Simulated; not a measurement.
# Ga4Mn2Co2, a composed functional: a self-consistent calculation at fixed positions

Program: an electronic-structure code (development build), plane waves with its own PAW datasets. The cell is strained, with displaced atoms. It was generated, and needn't be a real material.

## Input

Lengths are in Å, energies in eV and positions fractional. Keys for the starting density, mixing and convergence are left out.

```yaml
crystal:
  lattice:
    - [-2.978819, -0.075921, 2.978596]
    - [2.894024, 0.023575, 2.893801]
    - [0.099495, 5.786922, -0.052346]
  atoms:
    - { symbol: Ga, position: [0.99476, 0.500632, 0.253671] }
    - { symbol: Ga, position: [0.497398, 0.995165, 0.748886] }
    - { symbol: Ga, position: [0.99546, 0.495646, 0.744045] }
    - { symbol: Ga, position: [0.498087, 0.010796, 0.250606] }
    - { symbol: Mn, position: [0.996553, 0.997084, 0.502865] }
    - { symbol: Mn, position: [0.492543, 0.488799, 0.00151] }
    - { symbol: Co, position: [0.990873, 0.000732, 0.010959] }
    - { symbol: Co, position: [0.500385, 0.500626, 0.499004] }
kpoints:
  mp_grid: { grid: [4, 5, 3], shift: [0.5, 0.0, 0.0] }
magnetization:
  spin_polarized: false
scf:
  occupations: { method: fermi_dirac, width: 0.0201 }
  lower_state_search: "off"
hamiltonian:
  pseudopotentials: { kind: paw }
  xc:
    exchange: { pbe: { weight: 1.0, kappa: 0.726, mu: 0.2226 } }
    correlation: pbe
basis:
  ecutwfc: 420
```

## Result

- Free energy: -33183.5313 eV per cell, -4147.9414 eV per atom (its zero depends on the PAW datasets)
- Energy extrapolated to zero smearing: -33183.5169 eV per cell
- Valence electrons: 116
- k-points at the start of the run: 30
- Spin: not polarised

Electrons near each atom are the smooth valence density's integral over a sphere (radii in Å: Ga 1.40, Mn 1.40, Co 1.39). The spheres may overlap, only waves up to 11 Å⁻¹ are summed, and the values aren't ionic charges.

| Atom | Electrons |
|---|---|
| Ga 1 | 12.49 |
| Ga 2 | 12.44 |
| Ga 3 | 12.45 |
| Ga 4 | 12.49 |
| Mn 5 | 14.86 |
| Mn 6 | 14.80 |
| Co 7 | 16.92 |
| Co 8 | 16.97 |

Long-wave Fourier components of the smooth valence density, as its integral over the cell times exp(-iG·r), in electrons:

| h k l | d, Å | Re | Im |
|---|---|---|---|
| 0 0 1 | 5.784 | -0.86 | -1.06 |
| 1 0 0 | 4.210 | -0.02 | 0.91 |
| 0 1 0 | 4.092 | 0.01 | -1.29 |
| 1 0 -1 | 3.465 | 3.69 | 0.48 |
| 0 1 1 | 3.359 | 4.18 | -1.61 |
| 1 0 1 | 3.346 | 3.97 | -0.58 |
| 0 1 -1 | 3.323 | 5.50 | -0.60 |
| 1 1 0 | 2.935 | 9.66 | 1.53 |
| 1 -1 0 | 2.934 | 9.72 | -0.36 |
| 0 0 2 | 2.892 | 9.49 | -2.44 |
| 1 -1 -1 | 2.653 | 1.60 | 1.30 |
| 1 1 -1 | 2.636 | -0.65 | 2.26 |
| 1 1 1 | 2.599 | 1.63 | 0.67 |
| 1 -1 1 | 2.582 | -0.50 | -0.37 |

This state isn't known to be the ground state.
